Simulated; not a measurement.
# I2Si6, a composed functional: a self-consistent calculation at fixed positions

Program: an electronic-structure code (development build), plane waves with its own PAW datasets. The cell is a known structure type with other elements put in, then strained and with its atoms displaced. It was generated, and needn't be a real material.

## Input

Lengths are in Å, energies in eV and positions fractional. Keys for the starting density, mixing and convergence are left out.

```yaml
crystal:
  lattice:
    - [3.564119, -0.004239, -0.014931]
    - [1.788109, -5.109257, 0.020907]
    - [0.039322, 0.052359, -9.39752]
  atoms:
    - { symbol: I, position: [0.258611, 0.55007, 0.593005] }
    - { symbol: I, position: [0.796747, 0.397556, 0.118128] }
    - { symbol: Si, position: [0.642009, 0.732592, 0.400421] }
    - { symbol: Si, position: [0.364349, 0.279233, 0.899534] }
    - { symbol: Si, position: [0.878521, 0.125728, 0.666566] }
    - { symbol: Si, position: [0.085972, 0.890773, 0.119812] }
    - { symbol: Si, position: [0.700343, 0.725586, 0.854001] }
    - { symbol: Si, position: [0.329417, 0.271564, 0.355413] }
kpoints:
  mp_grid: { grid: [5, 4, 2], shift: [0.0, 0.0, 0.5] }
magnetization:
  spin_polarized: false
scf:
  occupations: { method: methfessel_paxton, width: 0.0861 }
  lower_state_search: "off"
hamiltonian:
  pseudopotentials: { kind: paw }
  xc: { exchange: r2scan, correlation: pbe }
basis:
  ecutwfc: 500
```

## Result

- Free energy: -18877.5200 eV per cell, -2359.6900 eV per atom (its zero depends on the PAW datasets)
- Energy extrapolated to zero smearing: -18877.5195 eV per cell
- Valence electrons: 58
- k-points at the start of the run: 20
- Spin: not polarised

Electrons near each atom are the smooth valence density's integral over a sphere (radii in Å: I 1.40, Si 1.40). The spheres may overlap, only waves up to 11 Å⁻¹ are summed, and the values aren't ionic charges.

| Atom | Electrons |
|---|---|
| I 1 | 15.20 |
| I 2 | 15.19 |
| Si 3 | 3.00 |
| Si 4 | 3.02 |
| Si 5 | 2.92 |
| Si 6 | 2.90 |
| Si 7 | 2.86 |
| Si 8 | 2.99 |

Long-wave Fourier components of the smooth valence density, as its integral over the cell times exp(-iG·r), in electrons:

| h k l | d, Å | Re | Im |
|---|---|---|---|
| 0 0 1 | 9.397 | -0.78 | -1.30 |
| 0 1 0 | 5.107 | -21.8 | -4.16 |
| 0 0 2 | 4.698 | 5.59 | -20.8 |
| 0 1 -1 | 4.508 | 9.01 | -8.45 |
| 0 1 1 | 4.466 | -3.09 | -7.86 |
| 0 1 -2 | 3.477 | -1.88 | -14.6 |
| 0 1 2 | 3.439 | -8.78 | 17.2 |
| 1 1 0 | 3.368 | 6.26 | 0.41 |
| 1 0 0 | 3.362 | 1.93 | -0.07 |
| 1 0 1 | 3.178 | 14.0 | 13.0 |
| 1 1 1 | 3.175 | -12.2 | -14.8 |
| 1 1 -1 | 3.166 | 11.8 | -14.4 |
| 1 0 -1 | 3.154 | -7.70 | 17.3 |
| 0 0 3 | 3.132 | -4.09 | 1.13 |

This state isn't known to be the ground state.
